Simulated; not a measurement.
# NaSn2As2, a composed functional: a self-consistent calculation at fixed positions

Program: an electronic-structure code (development build), plane waves with its own PAW datasets. The cell is a slab in vacuum. It was generated, and needn't be a real material.

## Input

Lengths are in Å, energies in eV and positions fractional. Keys for the starting density, mixing and convergence are left out.

```yaml
crystal:
  lattice:
    - [9.522467, 0.0, 0.0]
    - [0.851223, -3.938002, 0.0]
    - [0.0, 0.0, 19.75431035]
  atoms:
    - { symbol: Na, position: [0.971941, 0.593859, 0.56971416] }
    - { symbol: Sn, position: [0.627387, 0.739785, 0.43028584] }
    - { symbol: Sn, position: [0.339685, 0.892861, 0.53525281] }
    - { symbol: As, position: [0.213001, 0.450004, 0.46814598] }
    - { symbol: As, position: [0.768522, 0.202342, 0.50441693] }
kpoints:
  mp_grid: { grid: [2, 5, 1], shift: [0.0, 0.0, 0.0] }
magnetization:
  spin_polarized: false
scf:
  occupations: { method: methfessel_paxton, width: 0.081 }
  lower_state_search: "off"
hamiltonian:
  pseudopotentials: { kind: paw }
  xc: { exchange: rpw86, correlation: lyp }
efield:
  axis: 3
  dipole_correction: true
  amplitude: -0.196
basis:
  ecutwfc: 420
```

## Result

- Free energy: -23412.8228 eV per cell, -4682.5646 eV per atom (its zero depends on the PAW datasets)
- Energy extrapolated to zero smearing: -23412.8203 eV per cell
- Valence electrons: 67
- k-points at the start of the run: 6
- Spin: not polarised

Electrons near each atom are the smooth valence density's integral over a sphere (radii in Å: Na 1.40, Sn 1.40, As 1.40). The spheres may overlap, only waves up to 11 Å⁻¹ are summed, and the values aren't ionic charges.

| Atom | Electrons |
|---|---|
| Na 1 | 8.21 |
| Sn 2 | 12.06 |
| Sn 3 | 12.16 |
| As 4 | 13.85 |
| As 5 | 13.84 |

Long-wave Fourier components of the smooth valence density, as the integral over the cell of the density times exp(-iG·r), in electrons:

| h k l | d, Å | Re | Im |
|---|---|---|---|
| 0 0 1 | 19.754 | -63.4 | -1.60 |
| 0 0 2 | 9.877 | 53.4 | 2.64 |
| 1 0 0 | 9.307 | -2.73 | 0.10 |
| 1 0 1 | 8.420 | 4.90 | 5.40 |
| 1 0 -1 | 8.420 | -0.07 | -4.71 |
| 1 0 2 | 6.774 | -5.70 | -10.1 |
| 1 0 -2 | 6.774 | 2.46 | 7.17 |
| 0 0 3 | 6.585 | -39.8 | -2.81 |
| 1 0 3 | 5.375 | 4.97 | 12.4 |
| 1 0 -3 | 5.375 | -3.56 | -7.06 |
| 0 0 4 | 4.939 | 25.2 | 2.23 |
| 2 0 0 | 4.654 | -21.1 | -1.06 |
| 2 0 1 | 4.530 | 12.3 | 4.30 |
| 2 0 -1 | 4.530 | 30.1 | -3.47 |

This state isn't known to be the ground state.
